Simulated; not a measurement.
# Sn4Tb3YbLa4, PBE: a self-consistent calculation at fixed positions

Program: an electronic-structure code (development build), plane waves with its own PAW datasets. The cell is a crystal's, with a point defect. It was generated, and needn't be a real material.

## Input

Lengths are in Å, energies in eV and positions fractional. Keys for the starting density, mixing and convergence are left out.

```yaml
crystal:
  lattice:
    - [7.332037, 4.241107, 0.280272]
    - [-2.505914, 4.348323, 0.003317]
    - [2.652943, 4.439845, 8.713127]
  atoms:
    - { symbol: Sn, position: [0.441282, 0.772163, 0.451864] }
    - { symbol: Sn, position: [0.940351, 0.268907, 0.445147] }
    - { symbol: Sn, position: [0.344543, 0.024476, 0.966457] }
    - { symbol: Sn, position: [0.856404, 0.524787, 0.947645] }
    - { symbol: Tb, position: [0.169509, 0.506826, 0.004327] }
    - { symbol: Tb, position: [0.673106, 0.009943, 0.994156] }
    - { symbol: Tb, position: [0.079886, 0.75258, 0.498557] }
    - { symbol: Yb, position: [0.576795, 0.244354, 0.50507] }
    - { symbol: La, position: [0.373936, 0.385591, 0.247765] }
    - { symbol: La, position: [0.870748, 0.882512, 0.247112] }
    - { symbol: La, position: [0.126101, 0.124243, 0.746392] }
    - { symbol: La, position: [0.628412, 0.636152, 0.747255] }
kpoints:
  mp_grid: { grid: [3, 4, 2], shift: [0.0, 0.5, 0.5] }
magnetization:
  spin_polarized: false
scf:
  occupations: { method: fermi_dirac }
  lower_state_search: "off"
hamiltonian:
  pseudopotentials: { kind: paw }
  xc: pbe
basis:
  ecutwfc: 420
```

## Result

- Free energy: -92712.8814 eV per cell, -7726.0735 eV per atom (its zero depends on the PAW datasets)
- Energy extrapolated to zero smearing: -92711.5070 eV per cell
- Valence electrons: 181
- k-points at the start of the run: 12
- Spin: not polarised

Electrons near each atom are the smooth valence density's integral over a sphere (radii in Å: Sn 1.40, Tb 1.40, Yb 1.40, La 1.40). The spheres may overlap, only waves up to 11 Å⁻¹ are summed, and the values aren't ionic charges.

| Atom | Electrons |
|---|---|
| Sn 1 | 12.47 |
| Sn 2 | 12.48 |
| Sn 3 | 12.48 |
| Sn 4 | 12.48 |
| Tb 5 | 17.03 |
| Tb 6 | 17.03 |
| Tb 7 | 17.02 |
| Yb 8 | 22.18 |
| La 9 | 8.23 |
| La 10 | 8.23 |
| La 11 | 8.23 |
| La 12 | 8.23 |

Long-wave Fourier components of the smooth valence density, as its integral over the cell times exp(-iG·r), in electrons:

| h k l | d, Å | Re | Im |
|---|---|---|---|
| 0 0 1 | 8.557 | -4.72 | -0.62 |
| 1 0 1 | 7.788 | 3.44 | -3.11 |
| 1 0 0 | 7.391 | -3.54 | 1.95 |
| 1 0 2 | 4.880 | -7.86 | 3.07 |
| 0 1 1 | 4.817 | -0.98 | 4.75 |
| 0 1 0 | 4.814 | 1.48 | -4.80 |
| 1 0 -1 | 4.591 | 7.28 | -2.15 |
| 1 1 1 | 4.319 | -24.6 | -4.97 |
| 1 -1 0 | 4.313 | -25.6 | -3.98 |
| 0 0 2 | 4.279 | 72.2 | 22.1 |
| 2 0 1 | 4.228 | -30.3 | 3.92 |
| 1 1 2 | 3.910 | 14.4 | 21.3 |
| 1 -1 1 | 3.903 | 12.8 | 18.6 |
| 2 0 2 | 3.894 | -8.35 | -17.8 |

This state isn't known to be the ground state.
